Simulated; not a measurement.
# Ca2Ni2Ga4, revPBE: a self-consistent calculation at fixed positions

Program: an electronic-structure code (development build), plane waves with its own PAW datasets. The cell is strained, with displaced atoms. It was generated, and needn't be a real material.

## Input

Lengths are in Å, energies in eV and positions fractional. Keys for the starting density, mixing and convergence are left out.

```yaml
crystal:
  lattice:
    - [4.013997, 0.003391, -0.003515]
    - [2.002669, -5.122197, 0.005235]
    - [0.006028, 0.00939, -6.87713]
  atoms:
    - { symbol: Ca, position: [0.40228, 0.135896, 0.224018] }
    - { symbol: Ca, position: [0.522115, 0.900951, 0.761593] }
    - { symbol: Ni, position: [0.34722, 0.376253, 0.776056] }
    - { symbol: Ni, position: [0.702511, 0.619081, 0.228806] }
    - { symbol: Ga, position: [0.172336, 0.703794, 0.403774] }
    - { symbol: Ga, position: [0.808017, 0.283815, 0.93246] }
    - { symbol: Ga, position: [0.768391, 0.291393, 0.554861] }
    - { symbol: Ga, position: [0.17216, 0.70272, 0.059632] }
kpoints:
  mp_grid: { grid: [5, 4, 3], shift: [0.5, 0.5, 0.5] }
magnetization:
  spin_polarized: false
scf:
  occupations: { method: gaussian, width: 0.0698 }
  lower_state_search: "off"
hamiltonian:
  pseudopotentials: { kind: paw }
  xc: revpbe
basis:
  ecutwfc: 420
```

## Result

- Free energy: -30475.9119 eV per cell, -3809.4890 eV per atom (its zero depends on the PAW datasets)
- Energy extrapolated to zero smearing: -30475.9067 eV per cell
- Valence electrons: 108
- k-points at the start of the run: 30
- Spin: not polarised

Electrons near each atom are the smooth valence density's integral over a sphere (radii in Å: Ca 1.40, Ni 1.38, Ga 1.40). The spheres may overlap, only waves up to 11 Å⁻¹ are summed, and the values aren't ionic charges.

| Atom | Electrons |
|---|---|
| Ca 1 | 8.61 |
| Ca 2 | 8.61 |
| Ni 3 | 18.10 |
| Ni 4 | 17.86 |
| Ga 5 | 12.18 |
| Ga 6 | 12.51 |
| Ga 7 | 12.14 |
| Ga 8 | 12.36 |

Long-wave Fourier components of the smooth valence density, as its integral over the cell times exp(-iG·r), in electrons:

| h k l | d, Å | Re | Im |
|---|---|---|---|
| 0 0 1 | 6.877 | 8.03 | -2.22 |
| 0 1 0 | 5.124 | -23.7 | -2.02 |
| 0 1 -1 | 4.114 | -30.8 | -2.20 |
| 0 1 1 | 4.104 | 26.9 | 2.85 |
| 1 0 0 | 3.740 | -10.7 | 0.77 |
| 1 1 0 | 3.735 | 11.0 | 4.83 |
| 0 0 2 | 3.439 | -15.3 | 3.37 |
| 1 0 1 | 3.289 | 5.37 | -9.80 |
| 1 1 1 | 3.283 | -15.7 | 4.20 |
| 1 0 -1 | 3.282 | -6.56 | 5.16 |
| 1 1 -1 | 3.281 | 9.84 | -4.33 |
| 0 1 -2 | 2.859 | 2.41 | -0.70 |
| 0 1 2 | 2.852 | 7.51 | -3.78 |
| 1 -1 0 | 2.604 | -13.6 | -8.74 |

This state isn't known to be the ground state.
